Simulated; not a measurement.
# La3ZrMg2Au3, r2SCAN: a self-consistent calculation at fixed positions

Program: an electronic-structure code (development build), plane waves with its own PAW datasets. The cell is a crystal's, with a point defect. It was generated, and needn't be a real material.

## Input

Lengths are in Å, energies in eV and positions fractional. Keys for the starting density, mixing and convergence are left out.

```yaml
crystal:
  lattice:
    - [7.907727, -0.031984, -0.081975]
    - [-3.981563, 6.824624, -0.059002]
    - [-0.044729, -0.062999, 4.307521]
  atoms:
    - { symbol: La, position: [0.575153, 0.995913, 0.98269] }
    - { symbol: La, position: [0.405768, 0.41038, 0.004737] }
    - { symbol: La, position: [0.000852, 0.602252, 0.001687] }
    - { symbol: Zr, position: [0.250498, 0.008168, 0.494238] }
    - { symbol: Mg, position: [0.769012, 0.766904, 0.499655] }
    - { symbol: Mg, position: [0.987335, 0.234079, 0.504455] }
    - { symbol: Au, position: [0.336368, 0.666401, 0.517526] }
    - { symbol: Au, position: [0.672882, 0.331548, 0.513581] }
    - { symbol: Au, position: [0.013551, 0.004076, 0.017476] }
kpoints:
  mp_grid: { grid: [3, 3, 4], shift: [0.5, 0.0, 0.5] }
magnetization:
  spin_polarized: false
scf:
  occupations: { method: cold, width: 0.02 }
  lower_state_search: "off"
hamiltonian:
  pseudopotentials: { kind: paw }
  xc: r2scan
basis:
  ecutwfc: 500
```

## Result

- Free energy: -66337.3784 eV per cell, -7370.8198 eV per atom (its zero depends on the PAW datasets)
- Energy extrapolated to zero smearing: -66337.3783 eV per cell
- Valence electrons: 122
- k-points at the start of the run: 18
- Spin: not polarised

Electrons near each atom are the smooth valence density's integral over a sphere (radii in Å: La 1.40, Zr 1.40, Mg 1.40, Au 1.40). The spheres may overlap, only waves up to 11 Å⁻¹ are summed, and the values aren't ionic charges.

| Atom | Electrons |
|---|---|
| La 1 | 8.20 |
| La 2 | 8.18 |
| La 3 | 8.19 |
| Zr 4 | 9.96 |
| Mg 5 | 8.94 |
| Mg 6 | 8.93 |
| Au 7 | 17.93 |
| Au 8 | 17.93 |
| Au 9 | 18.00 |

Long-wave Fourier components of the smooth valence density, as its integral over the cell times exp(-iG·r), in electrons:

| h k l | d, Å | Re | Im |
|---|---|---|---|
| 1 -1 0 | 6.862 | 3.39 | -2.40 |
| 1 0 0 | 6.811 | 4.12 | -2.35 |
| 0 1 0 | 6.806 | 6.61 | -0.28 |
| 0 0 1 | 4.305 | -20.4 | 1.66 |
| 2 -1 0 | 3.953 | 29.4 | -0.12 |
| 1 -2 0 | 3.950 | 28.0 | -4.80 |
| 1 1 0 | 3.921 | 28.4 | -4.57 |
| 1 0 -1 | 3.694 | 15.1 | -0.22 |
| 0 1 -1 | 3.688 | 15.2 | 2.96 |
| 1 -1 -1 | 3.652 | 16.9 | 1.25 |
| 1 -1 1 | 3.642 | 14.4 | -5.78 |
| 0 1 1 | 3.591 | 14.7 | -1.72 |
| 1 0 1 | 3.587 | 13.8 | -6.33 |
| 2 -2 0 | 3.431 | 2.85 | -0.26 |

This state isn't known to be the ground state.
